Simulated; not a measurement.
# Sn2O6La2, r2SCAN: a self-consistent calculation at fixed positions

Program: an electronic-structure code (development build), plane waves with its own PAW datasets. The cell is a known structure type with other elements put in, then strained and with its atoms displaced. It was generated, and needn't be a real material.

## Input

Lengths are in Å, energies in eV and positions fractional. Keys for the starting density, mixing and convergence are left out.

```yaml
crystal:
  lattice:
    - [2.806358, 1.569143, 4.651095]
    - [-2.883813, 1.678137, 4.660086]
    - [0.055664, -3.365133, 4.69771]
  atoms:
    - { symbol: Sn, position: [0.004985, 0.99753, 0.995718] }
    - { symbol: Sn, position: [0.50466, 0.493651, 0.502645] }
    - { symbol: O, position: [0.829732, 0.683454, 0.263443] }
    - { symbol: O, position: [0.279113, 0.815002, 0.648112] }
    - { symbol: O, position: [0.674449, 0.217614, 0.847818] }
    - { symbol: O, position: [0.193506, 0.326245, 0.744724] }
    - { symbol: O, position: [0.778907, 0.225709, 0.290093] }
    - { symbol: O, position: [0.31735, 0.756481, 0.187739] }
    - { symbol: La, position: [0.254934, 0.261912, 0.203271] }
    - { symbol: La, position: [0.745077, 0.753799, 0.745372] }
kpoints:
  mp_grid: { grid: [4, 4, 4], shift: [0.5, 0.5, 0.5] }
magnetization:
  spin_polarized: false
scf:
  occupations: { method: fermi_dirac }
  lower_state_search: "off"
hamiltonian:
  pseudopotentials: { kind: paw }
  xc: r2scan
basis:
  ecutwfc: 500
```

## Result

- Free energy: -28024.4796 eV per cell, -2802.4480 eV per atom (its zero depends on the PAW datasets)
- Energy extrapolated to zero smearing: -28024.4036 eV per cell
- Valence electrons: 86
- k-points at the start of the run: 32
- Spin: not polarised

Electrons near each atom are the smooth valence density's integral over a sphere (radii in Å: Sn 1.40, O 0.95, La 1.40). The spheres may overlap, only waves up to 11 Å⁻¹ are summed, and the values aren't ionic charges.

| Atom | Electrons |
|---|---|
| Sn 1 | 12.80 |
| Sn 2 | 13.11 |
| O 3 | 5.79 |
| O 4 | 5.78 |
| O 5 | 5.83 |
| O 6 | 5.81 |
| O 7 | 5.81 |
| O 8 | 5.78 |
| La 9 | 8.31 |
| La 10 | 8.19 |

Long-wave Fourier components of the smooth valence density, as its integral over the cell times exp(-iG·r), in electrons:

| h k l | d, Å | Re | Im |
|---|---|---|---|
| 0 0 1 | 4.722 | 1.80 | -0.74 |
| 0 1 0 | 4.720 | -0.72 | -0.36 |
| 1 1 1 | 4.669 | -3.13 | 0.27 |
| 1 0 0 | 4.576 | -0.60 | -0.54 |
| 1 0 1 | 4.092 | 16.3 | -2.39 |
| 1 1 0 | 4.029 | 15.8 | -0.55 |
| 0 1 1 | 4.015 | 17.0 | -2.17 |
| 0 1 -1 | 2.918 | 14.7 | -4.72 |
| 1 1 2 | 2.889 | 16.3 | 1.13 |
| 1 2 1 | 2.865 | 15.2 | 5.04 |
| 1 -1 0 | 2.844 | 11.7 | 0.14 |
| 2 1 1 | 2.826 | 15.6 | -0.76 |
| 1 0 -1 | 2.823 | 11.9 | 2.26 |
| 1 0 2 | 2.489 | -15.4 | 0.28 |

This state isn't known to be the ground state.
